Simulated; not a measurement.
# Ca2S2, PBE: a self-consistent calculation at fixed positions

Program: an electronic-structure code (development build), plane waves with its own PAW datasets. The cell is disordered. It was generated, and needn't be a real material.

## Input

Lengths are in Å, energies in eV and positions fractional. Keys for the starting density, mixing and convergence are left out.

```yaml
crystal:
  lattice:
    - [4.584191, -0.374439, 0.133041]
    - [0.320646, 4.770244, 0.83622]
    - [0.072021, -0.031347, 4.452001]
  atoms:
    - { symbol: Ca, position: [0.888421, 0.735132, 0.857239] }
    - { symbol: Ca, position: [0.05251, 0.195312, 0.292019] }
    - { symbol: S, position: [0.442192, 0.344592, 0.773352] }
    - { symbol: S, position: [0.468209, 0.772635, 0.408008] }
kpoints:
  mp_grid: { grid: [4, 4, 4], shift: [0.0, 0.0, 0.0] }
magnetization:
  spin_polarized: false
scf:
  occupations: { method: fermi_dirac }
  lower_state_search: "off"
hamiltonian:
  pseudopotentials: { kind: paw }
  xc: pbe
basis:
  ecutwfc: 420
```

## Result

- Free energy: -5440.8995 eV per cell, -1360.2249 eV per atom (its zero depends on the PAW datasets)
- Energy extrapolated to zero smearing: -5440.8581 eV per cell
- Valence electrons: 32
- k-points at the start of the run: 36
- Spin: not polarised

Electrons near each atom are the smooth valence density's integral over a sphere (radii in Å: Ca 1.40, S 1.32). The spheres may overlap, only waves up to 11 Å⁻¹ are summed, and the values aren't ionic charges.

| Atom | Electrons |
|---|---|
| Ca 1 | 8.45 |
| Ca 2 | 8.46 |
| S 3 | 5.26 |
| S 4 | 5.27 |

Long-wave Fourier components of the smooth valence density, as its integral over the cell times exp(-iG·r), in electrons:

| h k l | d, Å | Re | Im |
|---|---|---|---|
| 0 1 0 | 4.785 | 0.05 | 1.09 |
| 1 0 0 | 4.596 | 4.16 | -0.08 |
| 0 0 1 | 4.386 | -0.22 | 0.49 |
| 0 1 1 | 3.541 | -7.75 | -2.42 |
| 1 -1 0 | 3.343 | 8.78 | 0.87 |
| 1 1 0 | 3.287 | -3.47 | -1.89 |
| 1 0 1 | 3.251 | -0.82 | 0.22 |
| 1 0 -1 | 3.100 | 7.18 | 5.92 |
| 0 1 -1 | 2.994 | 4.31 | 6.20 |
| 1 1 1 | 2.841 | -14.1 | 3.40 |
| 1 -1 -1 | 2.771 | -7.81 | -7.02 |
| 1 -1 1 | 2.560 | 10.5 | -3.97 |
| 1 1 -1 | 2.460 | 7.49 | 7.27 |
| 0 2 0 | 2.393 | -10.1 | -1.79 |

This state isn't known to be the ground state.
